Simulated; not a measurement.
# Cd2In4S8, a composed functional: a self-consistent calculation at fixed positions

Program: an electronic-structure code (development build), plane waves with its own PAW datasets. The cell matches entry 9012323 of the Crystallography Open Database, at 1.031 times its volume per atom.

## Input

Lengths are in Å, energies in eV and positions fractional. Keys for the starting density, mixing and convergence are left out.

```yaml
crystal:
  lattice:
    - [0.0, 5.453322, 5.453322]
    - [5.453322, 0.0, 5.453322]
    - [5.453322, 5.453322, 0.0]
  atoms:
    - { symbol: Cd, position: [0.0, 0.0, 0.0] }
    - { symbol: Cd, position: [0.25, 0.25, 0.25] }
    - { symbol: In, position: [0.625, 0.625, 0.625] }
    - { symbol: In, position: [0.125, 0.625, 0.625] }
    - { symbol: In, position: [0.625, 0.625, 0.125] }
    - { symbol: In, position: [0.625, 0.125, 0.625] }
    - { symbol: S, position: [0.386, 0.386, 0.386] }
    - { symbol: S, position: [0.408, 0.864, 0.864] }
    - { symbol: S, position: [0.386, 0.386, 0.842] }
    - { symbol: S, position: [0.864, 0.408, 0.864] }
    - { symbol: S, position: [0.842, 0.386, 0.386] }
    - { symbol: S, position: [0.864, 0.864, 0.864] }
    - { symbol: S, position: [0.386, 0.842, 0.386] }
    - { symbol: S, position: [0.864, 0.864, 0.408] }
kpoints:
  mp_grid: { grid: [3, 3, 3], shift: [0.0, 0.0, 0.0] }
magnetization:
  spin_polarized: false
scf:
  occupations: { method: cold, width: 0.0227 }
  lower_state_search: "off"
hamiltonian:
  pseudopotentials: { kind: paw }
  xc:
    exchange: { pbe: { weight: 1.0, kappa: 0.792, mu: 0.113 } }
    correlation: { pbe: { weight: 1.0, beta: 0.078 } }
basis:
  ecutwfc: 420
```

## Result

- Free energy: -45372.6556 eV per cell, -3240.9040 eV per atom (its zero depends on the PAW datasets)
- Energy extrapolated to zero smearing: -45372.6556 eV per cell
- Valence electrons: 140
- k-points at the start of the run: 4
- Spin: not polarised

Electrons near each atom are the smooth valence density's integral over a sphere (radii in Å: Cd 1.40, In 1.40, S 1.32). The spheres may overlap, only waves up to 11 Å⁻¹ are summed, and the values aren't ionic charges.

| Atom | Electrons |
|---|---|
| Cd 1 | 18.69 |
| Cd 2 | 18.69 |
| In 3 | 11.44 |
| In 4 | 11.44 |
| In 5 | 11.44 |
| In 6 | 11.44 |
| S 7 | 5.32 |
| S 8 | 5.32 |
| S 9 | 5.32 |
| S 10 | 5.32 |
| S 11 | 5.32 |
| S 12 | 5.32 |
| S 13 | 5.32 |
| S 14 | 5.32 |

Long-wave Fourier components of the smooth valence density, as its integral over the cell times exp(-iG·r), in electrons:

| h k l | d, Å | Re | Im |
|---|---|---|---|
| 0 0 1 | 6.297 | -0.74 | 0.74 |
| 0 1 0 | 6.297 | -0.74 | 0.74 |
| 1 0 0 | 6.297 | -0.74 | 0.74 |
| 1 1 1 | 6.297 | -0.74 | -0.74 |
| 0 1 -1 | 3.856 | 31.3 | 0.00 |
| 1 0 -1 | 3.856 | 31.3 | 0.00 |
| 1 1 2 | 3.856 | 31.3 | 0.00 |
| 1 2 1 | 3.856 | 31.3 | 0.00 |
| 1 -1 0 | 3.856 | 31.3 | 0.00 |
| 2 1 1 | 3.856 | 31.3 | 0.00 |
| 0 1 2 | 3.288 | 25.0 | 25.0 |
| 0 2 1 | 3.288 | 25.0 | 25.0 |
| 1 0 2 | 3.288 | 25.0 | 25.0 |
| 1 1 -1 | 3.288 | 25.0 | -25.0 |

This state isn't known to be the ground state.
